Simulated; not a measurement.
# Ba4Zn2P4, PBE: a self-consistent calculation at fixed positions

Program: an electronic-structure code (development build), plane waves with its own PAW datasets. The cell matches entry 2022224 of the Crystallography Open Database, at 1.012 times its volume per atom.

## Input

Lengths are in Å, energies in eV and positions fractional. Keys for the starting density, mixing and convergence are left out.

```yaml
crystal:
  lattice:
    - [0.0, 0.0, 6.409725]
    - [6.782161, 0.0, 0.0]
    - [3.391081, 6.579379, -3.204862]
  atoms:
    - { symbol: Ba, position: [0.3597, 0.83148, 0.7194] }
    - { symbol: Ba, position: [0.6403, 0.16852, 0.2806] }
    - { symbol: Ba, position: [0.1403, 0.55088, 0.2806] }
    - { symbol: Ba, position: [0.8597, 0.44912, 0.7194] }
    - { symbol: Zn, position: [0.25, 0.0, 0.0] }
    - { symbol: Zn, position: [0.75, 0.0, 0.0] }
    - { symbol: P, position: [0.10649, 0.09359, 0.21298] }
    - { symbol: P, position: [0.89351, 0.90641, 0.78702] }
    - { symbol: P, position: [0.39351, 0.30657, 0.78702] }
    - { symbol: P, position: [0.60649, 0.69343, 0.21298] }
kpoints:
  mp_grid: { grid: [3, 3, 3], shift: [0.0, 0.0, 0.0] }
magnetization:
  spin_polarized: false
scf:
  occupations: { method: fermi_dirac }
  lower_state_search: "off"
hamiltonian:
  pseudopotentials: { kind: paw }
  xc: pbe
basis:
  ecutwfc: 420
```

## Result

- Free energy: -33468.2769 eV per cell, -3346.8277 eV per atom (its zero depends on the PAW datasets)
- Energy extrapolated to zero smearing: -33468.2733 eV per cell
- Valence electrons: 84
- k-points at the start of the run: 8
- Spin: not polarised

Electrons near each atom are the smooth valence density's integral over a sphere (radii in Å: Ba 1.40, Zn 1.40, P 1.39). The spheres may overlap, only waves up to 11 Å⁻¹ are summed, and the values aren't ionic charges.

| Atom | Electrons |
|---|---|
| Ba 1 | 7.38 |
| Ba 2 | 7.38 |
| Ba 3 | 7.38 |
| Ba 4 | 7.38 |
| Zn 5 | 11.35 |
| Zn 6 | 11.35 |
| P 7 | 4.46 |
| P 8 | 4.46 |
| P 9 | 4.46 |
| P 10 | 4.46 |

Long-wave Fourier components of the smooth valence density, as its integral over the cell times exp(-iG·r), in electrons:

| h k l | d, Å | Re | Im |
|---|---|---|---|
| 0 0 1 | 6.579 | 20.1 | 0.00 |
| 0 1 0 | 6.029 | 18.8 | 0.00 |
| 0 1 1 | 6.029 | 18.8 | 0.00 |
| 1 1 1 | 3.802 | 7.51 | 0.00 |
| 1 1 -1 | 3.802 | -7.51 | 0.00 |
| 1 -1 0 | 3.802 | -7.51 | 0.00 |
| 1 -1 -2 | 3.802 | 7.51 | 0.00 |
| 0 1 2 | 3.683 | 22.9 | 0.00 |
| 0 1 -1 | 3.683 | 22.9 | 0.00 |
| 0 2 1 | 3.391 | -2.30 | 0.00 |
| 0 0 2 | 3.290 | -5.24 | 0.00 |
| 2 0 -1 | 3.205 | 6.60 | 0.00 |
| 0 2 0 | 3.014 | 17.4 | 0.00 |
| 0 2 2 | 3.014 | 17.4 | 0.00 |

This state isn't known to be the ground state.
